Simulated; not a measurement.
# Cl6Br2SbI3, a composed functional: a self-consistent calculation at fixed positions

Program: an electronic-structure code (development build), plane waves with its own PAW datasets. The cell is a known structure type with other elements put in, at an estimated volume, with no exact symmetry. It was generated, and needn't be a real material.

## Input

Lengths are in Å, energies in eV and positions fractional. Keys for the starting density, mixing and convergence are left out.

```yaml
crystal:
  lattice:
    - [6.96907242, -0.00517768, 6.724e-05]
    - [1.08265839, 6.96780786, -0.01146336]
    - [0.9244355, 0.11286724, 7.45019739]
  atoms:
    - { symbol: Cl, position: [0.720009, 0.68689, 0.444116] }
    - { symbol: Cl, position: [0.281196, 0.313758, 0.552378] }
    - { symbol: Cl, position: [0.84126, 0.226832, 0.493923] }
    - { symbol: Cl, position: [0.156138, 0.771781, 0.502701] }
    - { symbol: Br, position: [0.493982, 0.24024, 0.908819] }
    - { symbol: Br, position: [0.51796, 0.753928, 0.090802] }
    - { symbol: Sb, position: [0.008402, 0.503705, 0.502192] }
    - { symbol: I, position: [0.656023, 0.233911, 0.156519] }
    - { symbol: I, position: [0.338277, 0.769843, 0.82619] }
    - { symbol: I, position: [0.985721, 0.99461, 0.00421] }
    - { symbol: Cl, position: [0.104623, 0.48246, 0.206972] }
    - { symbol: Cl, position: [0.902214, 0.525444, 0.79818] }
kpoints:
  mp_grid: { grid: [3, 3, 3], shift: [0.0, 0.5, 0.0] }
magnetization:
  spin_polarized: false
scf:
  occupations: { method: fermi_dirac }
  lower_state_search: "off"
hamiltonian:
  pseudopotentials: { kind: paw }
  xc: { exchange: r2scan, correlation: pbesol }
basis:
  ecutwfc: 500
```

## Result

- Free energy: -41243.7312 eV per cell, -3436.9776 eV per atom (its zero depends on the PAW datasets)
- Energy extrapolated to zero smearing: -41243.7312 eV per cell
- Valence electrons: 122
- k-points at the start of the run: 14
- Spin: not polarised

Electrons near each atom are the smooth valence density's integral over a sphere (radii in Å: Cl 1.28, Br 1.40, Sb 1.40, I 1.40). The spheres may overlap, only waves up to 11 Å⁻¹ are summed, and the values aren't ionic charges.

| Atom | Electrons |
|---|---|
| Cl 1 | 6.31 |
| Cl 2 | 6.36 |
| Cl 3 | 6.26 |
| Cl 4 | 6.32 |
| Br 5 | 6.23 |
| Br 6 | 6.08 |
| Sb 7 | 13.59 |
| I 8 | 15.12 |
| I 9 | 15.00 |
| I 10 | 15.02 |
| Cl 11 | 6.35 |
| Cl 12 | 6.33 |

Long-wave Fourier components of the smooth valence density, as its integral over the cell times exp(-iG·r), in electrons:

| h k l | d, Å | Re | Im |
|---|---|---|---|
| 0 0 1 | 7.450 | 6.93 | 0.31 |
| 0 1 0 | 6.968 | -9.33 | 1.12 |
| 1 0 0 | 6.838 | 14.4 | 0.71 |
| 1 0 1 | 5.368 | 1.94 | 2.90 |
| 1 1 0 | 5.294 | 13.2 | 3.36 |
| 0 1 1 | 5.124 | 10.8 | -0.88 |
| 0 1 -1 | 5.055 | 43.0 | -0.95 |
| 1 0 -1 | 4.762 | -32.3 | 3.24 |
| 1 -1 0 | 4.551 | -26.1 | 0.37 |
| 1 1 1 | 4.542 | 41.6 | 1.54 |
| 1 1 -1 | 4.120 | 16.8 | 1.29 |
| 1 -1 1 | 4.012 | 9.31 | -2.13 |
| 1 -1 -1 | 3.767 | 7.40 | 0.97 |
| 0 0 2 | 3.725 | 22.0 | -1.52 |

This state isn't known to be the ground state.
